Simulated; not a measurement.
# Bi2As2O8, PBE: a self-consistent calculation at fixed positions

Program: an electronic-structure code (development build), plane waves with its own PAW datasets. The cell is strained, with displaced atoms. It was generated, and needn't be a real material.

## Input

Lengths are in Å, energies in eV and positions fractional. Keys for the starting density, mixing and convergence are left out.

```yaml
crystal:
  lattice:
    - [0.072333, 5.156633, -0.052959]
    - [5.167138, 0.072333, 0.12698]
    - [2.473508, 2.675469, -5.96503]
  atoms:
    - { symbol: Bi, position: [0.509412, 0.481023, 0.977946] }
    - { symbol: Bi, position: [0.249372, 0.752113, 0.50333] }
    - { symbol: As, position: [0.972015, 0.01075, 0.013874] }
    - { symbol: As, position: [0.753589, 0.262053, 0.48622] }
    - { symbol: O, position: [0.236853, 0.333751, 0.838539] }
    - { symbol: O, position: [0.044502, 0.181039, 0.319043] }
    - { symbol: O, position: [0.90603, 0.871043, 0.842243] }
    - { symbol: O, position: [0.612918, 0.502022, 0.312321] }
    - { symbol: O, position: [0.496592, 0.950919, 0.669165] }
    - { symbol: O, position: [0.657931, 0.078169, 0.173865] }
    - { symbol: O, position: [0.827364, 0.391456, 0.652511] }
    - { symbol: O, position: [0.105733, 0.751137, 0.176416] }
kpoints:
  mp_grid: { grid: [4, 4, 3], shift: [0.0, 0.0, 0.5] }
magnetization:
  spin_polarized: false
scf:
  occupations: { method: cold, width: 0.1459 }
  lower_state_search: "off"
hamiltonian:
  pseudopotentials: { kind: paw }
  xc: pbe
basis:
  ecutwfc: 420
```

## Result

- Free energy: -39038.9094 eV per cell, -3253.2424 eV per atom (its zero depends on the PAW datasets)
- Energy extrapolated to zero smearing: -39038.9094 eV per cell
- Valence electrons: 108
- k-points at the start of the run: 26
- Spin: not polarised

Electrons near each atom are the smooth valence density's integral over a sphere (radii in Å: Bi 1.40, As 1.40, O 0.95). The spheres may overlap, only waves up to 11 Å⁻¹ are summed, and the values aren't ionic charges.

| Atom | Electrons |
|---|---|
| Bi 1 | 12.48 |
| Bi 2 | 12.41 |
| As 3 | 15.93 |
| As 4 | 16.28 |
| O 5 | 5.64 |
| O 6 | 5.80 |
| O 7 | 5.71 |
| O 8 | 5.67 |
| O 9 | 5.63 |
| O 10 | 5.80 |
| O 11 | 5.78 |
| O 12 | 5.66 |

Long-wave Fourier components of the smooth valence density, as its integral over the cell times exp(-iG·r), in electrons:

| h k l | d, Å | Re | Im |
|---|---|---|---|
| 0 0 1 | 5.996 | 0.57 | -1.66 |
| 0 1 0 | 4.828 | 4.12 | -7.72 |
| 1 0 1 | 4.773 | 7.13 | -5.63 |
| 1 0 0 | 4.699 | 5.82 | 9.46 |
| 0 1 1 | 4.658 | 4.97 | 1.39 |
| 1 1 1 | 3.701 | -1.08 | 4.25 |
| 1 -1 0 | 3.596 | -1.17 | 0.45 |
| 0 1 -1 | 3.238 | 6.63 | 5.14 |
| 1 0 2 | 3.192 | 4.33 | 3.65 |
| 1 1 0 | 3.178 | 36.3 | 1.66 |
| 1 -1 1 | 3.153 | 37.6 | 2.64 |
| 1 0 -1 | 3.126 | 2.59 | -0.46 |
| 1 1 2 | 3.121 | 35.5 | 3.15 |
| 0 1 2 | 3.087 | 5.86 | -10.1 |

This state isn't known to be the ground state.
